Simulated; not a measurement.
# I3Sr4O2, a composed functional: a self-consistent calculation at fixed positions

Program: an electronic-structure code (development build), plane waves with its own PAW datasets. The cell is a crystal's, with a point defect. It was generated, and needn't be a real material.

## Input

Lengths are in Å, energies in eV and positions fractional. Keys for the starting density, mixing and convergence are left out.

```yaml
crystal:
  lattice:
    - [0.012147, 0.196702, 6.517037]
    - [7.05416, 0.075571, 0.013906]
    - [3.587047, 6.421954, -3.054781]
  atoms:
    - { symbol: I, position: [0.813591, 0.29547, 0.686107] }
    - { symbol: I, position: [0.211825, 0.655502, 0.323725] }
    - { symbol: I, position: [0.667237, 0.015708, 0.314062] }
    - { symbol: Sr, position: [0.564427, 0.643302, 0.159108] }
    - { symbol: Sr, position: [0.358243, 0.427521, 0.809367] }
    - { symbol: Sr, position: [0.000841, 0.786239, 0.844179] }
    - { symbol: Sr, position: [0.050389, 0.216243, 0.17474] }
    - { symbol: O, position: [0.260399, 0.499199, 0.020446] }
    - { symbol: O, position: [0.751157, 0.518975, 0.003681] }
kpoints:
  mp_grid: { grid: [3, 3, 3], shift: [0.5, 0.5, 0.0] }
magnetization:
  spin_polarized: false
scf:
  occupations: { method: cold, width: 0.2345 }
  lower_state_search: "off"
hamiltonian:
  pseudopotentials: { kind: paw }
  xc: { exchange: r2scan, correlation: pbe }
basis:
  ecutwfc: 500
```

## Result

- Free energy: -37952.4091 eV per cell, -4216.9343 eV per atom (its zero depends on the PAW datasets)
- Energy extrapolated to zero smearing: -37952.3962 eV per cell
- Valence electrons: 103
- k-points at the start of the run: 14
- Spin: not polarised

Electrons near each atom are the smooth valence density's integral over a sphere (radii in Å: I 1.40, Sr 1.40, O 0.95). The spheres may overlap, only waves up to 11 Å⁻¹ are summed, and the values aren't ionic charges.

| Atom | Electrons |
|---|---|
| I 1 | 15.16 |
| I 2 | 15.22 |
| I 3 | 15.18 |
| Sr 4 | 8.10 |
| Sr 5 | 8.09 |
| Sr 6 | 8.18 |
| Sr 7 | 8.05 |
| O 8 | 5.78 |
| O 9 | 5.63 |

Long-wave Fourier components of the smooth valence density, as its integral over the cell times exp(-iG·r), in electrons:

| h k l | d, Å | Re | Im |
|---|---|---|---|
| 0 0 1 | 6.473 | 8.70 | -14.0 |
| 0 1 1 | 6.248 | 2.35 | -7.38 |
| 0 1 0 | 6.140 | -17.9 | -0.01 |
| 1 0 0 | 5.961 | 4.60 | 6.68 |
| 1 0 -1 | 5.678 | 8.72 | -15.5 |
| 1 1 0 | 4.790 | 18.0 | 13.7 |
| 1 -1 -1 | 4.776 | -1.50 | -10.5 |
| 1 1 1 | 3.963 | 1.87 | 1.63 |
| 1 -1 0 | 3.900 | -14.9 | 20.4 |
| 1 -1 -2 | 3.789 | 10.8 | -6.34 |
| 1 1 -1 | 3.747 | -9.79 | -13.1 |
| 0 1 2 | 3.715 | -27.6 | 11.7 |
| 1 0 1 | 3.701 | -6.43 | 3.85 |
| 0 1 -1 | 3.647 | -28.1 | 12.0 |

This state isn't known to be the ground state.
